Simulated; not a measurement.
# Sb2Na2Ti2O, r2SCAN: a self-consistent calculation at fixed positions

Program: an electronic-structure code (development build), plane waves with its own PAW datasets. The cell is strained, with displaced atoms. It was generated, and needn't be a real material.

## Input

Lengths are in Å, energies in eV and positions fractional. Keys for the starting density, mixing and convergence are left out.

```yaml
crystal:
  lattice:
    - [0.078325, 4.127669, 0.060732]
    - [4.104268, 0.078325, -0.016368]
    - [2.123929, 1.981917, -8.43559]
  atoms:
    - { symbol: Sb, position: [0.145138, 0.135228, 0.749991], spin: 0.0 }
    - { symbol: Sb, position: [0.887585, 0.897314, 0.238722], spin: 0.0 }
    - { symbol: Na, position: [0.32021, 0.31327, 0.362528], spin: 0.0 }
    - { symbol: Na, position: [0.697941, 0.687446, 0.623684], spin: 0.0 }
    - { symbol: Ti, position: [0.473435, 0.998195, 0.99499], spin: 1.0 }
    - { symbol: Ti, position: [0.988186, 0.511816, 0.997301], spin: 1.0 }
    - { symbol: O, position: [0.495794, 0.496811, 0.99812], spin: 0.0 }
kpoints:
  mp_grid: { grid: [5, 5, 2], shift: [0.0, 0.5, 0.0] }
magnetization:
  spin_polarized: true
scf:
  occupations: { method: fermi_dirac, width: 0.0857 }
hamiltonian:
  pseudopotentials: { kind: paw }
  xc: r2scan
basis:
  ecutwfc: 500
```

## Result

- Free energy: -21558.8028 eV per cell, -3079.8290 eV per atom (its zero depends on the PAW datasets)
- Energy extrapolated to zero smearing: -21558.7738 eV per cell
- Valence electrons: 78
- k-points at the start of the run: 26
- Spin: collinear
- Total spin moment of the cell: about 1.0 μB

Electrons near each atom are the smooth valence density's integral over a sphere (radii in Å: Sb 1.40, Na 1.40, Ti 1.40, O 0.95). The spheres may overlap, only waves up to 11 Å⁻¹ are summed, and the values aren't ionic charges. The spin moments are the program's own, from other spheres that don't overlap.

| Atom | Electrons | Spin moment, μB |
|---|---|---|
| Sb 1 | 13.29 | -0.03 |
| Sb 2 | 13.30 | -0.03 |
| Na 3 | 8.29 | 0.00 |
| Na 4 | 8.29 | 0.00 |
| Ti 5 | 11.05 | 0.33 |
| Ti 6 | 11.03 | 0.34 |
| O 7 | 5.77 | -0.01 |

Long-wave Fourier components of the smooth valence density, as its integral over the cell times exp(-iG·r), in electrons:

| h k l | d, Å | Re | Im |
|---|---|---|---|
| 0 0 1 | 8.455 | 17.4 | 0.14 |
| 0 0 2 | 4.227 | -0.40 | -0.70 |
| 1 0 0 | 4.034 | 4.67 | -2.22 |
| 0 1 1 | 3.994 | 4.32 | -0.56 |
| 1 0 1 | 3.980 | 5.20 | -2.17 |
| 0 1 0 | 3.978 | 5.27 | -0.97 |
| 1 0 -1 | 3.376 | -5.33 | -0.13 |
| 0 1 2 | 3.330 | -4.89 | 2.23 |
| 0 1 -1 | 3.303 | -4.18 | 1.66 |
| 1 0 2 | 3.283 | -3.60 | -0.42 |
| 1 1 1 | 2.966 | 20.9 | -4.59 |
| 1 -1 0 | 2.854 | 20.6 | -2.83 |
| 0 0 3 | 2.818 | 26.3 | 2.27 |
| 1 1 0 | 2.811 | -18.4 | -0.54 |

This state isn't known to be the ground state.
